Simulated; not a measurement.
# F8Li2Pd2, a composed functional: a self-consistent calculation at fixed positions

Program: an electronic-structure code (development build), plane waves with its own PAW datasets. The cell is a known structure type with other elements put in, then strained and with its atoms displaced. It was generated, and needn't be a real material.

## Input

Lengths are in Å, energies in eV and positions fractional. Keys for the starting density, mixing and convergence are left out.

```yaml
crystal:
  lattice:
    - [-0.003469, 5.378522, 0.002755]
    - [5.569744, -2.692853, 0.001042]
    - [2.338945, -0.004002, -4.863738]
  atoms:
    - { symbol: F, position: [0.188117, 0.214264, 0.835563] }
    - { symbol: F, position: [0.989747, 0.793436, 0.671438] }
    - { symbol: F, position: [0.812652, 0.790943, 0.166739] }
    - { symbol: F, position: [0.027223, 0.222246, 0.324722] }
    - { symbol: Li, position: [0.994991, 0.001315, 0.754181] }
    - { symbol: Li, position: [0.995133, 0.004028, 0.248319] }
    - { symbol: F, position: [0.448235, 0.776119, 0.549164] }
    - { symbol: F, position: [0.66202, 0.213064, 0.956835] }
    - { symbol: F, position: [0.554153, 0.21165, 0.453422] }
    - { symbol: F, position: [0.338623, 0.784459, 0.040748] }
    - { symbol: Pd, position: [0.501506, 0.502844, 0.495118] }
    - { symbol: Pd, position: [0.007123, 0.502725, 0.999325] }
kpoints:
  mp_grid: { grid: [4, 4, 4], shift: [0.0, 0.0, 0.0] }
magnetization:
  spin_polarized: false
scf:
  occupations: { method: gaussian, width: 0.2959 }
  lower_state_search: "off"
hamiltonian:
  pseudopotentials: { kind: paw }
  xc: { exchange: pbe, correlation: pbe }
basis:
  ecutwfc: 420
```

## Result

- Free energy: -20817.1909 eV per cell, -1734.7659 eV per atom (its zero depends on the PAW datasets)
- Energy extrapolated to zero smearing: -20816.9715 eV per cell
- Valence electrons: 98
- k-points at the start of the run: 36
- Spin: not polarised

Electrons near each atom are the smooth valence density's integral over a sphere (radii in Å: F 0.96, Li 1.40, Pd 1.40). The spheres may overlap, only waves up to 11 Å⁻¹ are summed, and the values aren't ionic charges.

| Atom | Electrons |
|---|---|
| F 1 | 6.74 |
| F 2 | 6.75 |
| F 3 | 6.75 |
| F 4 | 6.76 |
| Li 5 | 6.76 |
| Li 6 | 6.92 |
| F 7 | 6.59 |
| F 8 | 6.57 |
| F 9 | 6.57 |
| F 10 | 6.59 |
| Pd 11 | 17.16 |
| Pd 12 | 17.24 |

Long-wave Fourier components of the smooth valence density, as its integral over the cell times exp(-iG·r), in electrons:

| h k l | d, Å | Re | Im |
|---|---|---|---|
| 0 1 0 | 5.019 | -13.7 | 0.35 |
| 0 0 1 | 4.865 | 0.78 | -0.31 |
| 1 -1 0 | 4.742 | 2.90 | 1.29 |
| 1 0 0 | 4.739 | 3.30 | -0.95 |
| 0 1 1 | 4.638 | -0.21 | 0.44 |
| 1 -1 -1 | 3.809 | -33.9 | 0.95 |
| 1 0 1 | 3.804 | 34.9 | -0.31 |
| 1 0 -1 | 3.095 | 18.5 | -0.79 |
| 1 -1 1 | 3.093 | -18.2 | -0.19 |
| 1 -2 -1 | 2.978 | 24.4 | 0.59 |
| 1 1 1 | 2.974 | -24.3 | 1.62 |
| 0 1 -1 | 2.918 | 1.19 | -0.70 |
| 1 -2 0 | 2.842 | 4.53 | -1.25 |
| 1 1 0 | 2.840 | 5.09 | 0.57 |

This state isn't known to be the ground state.
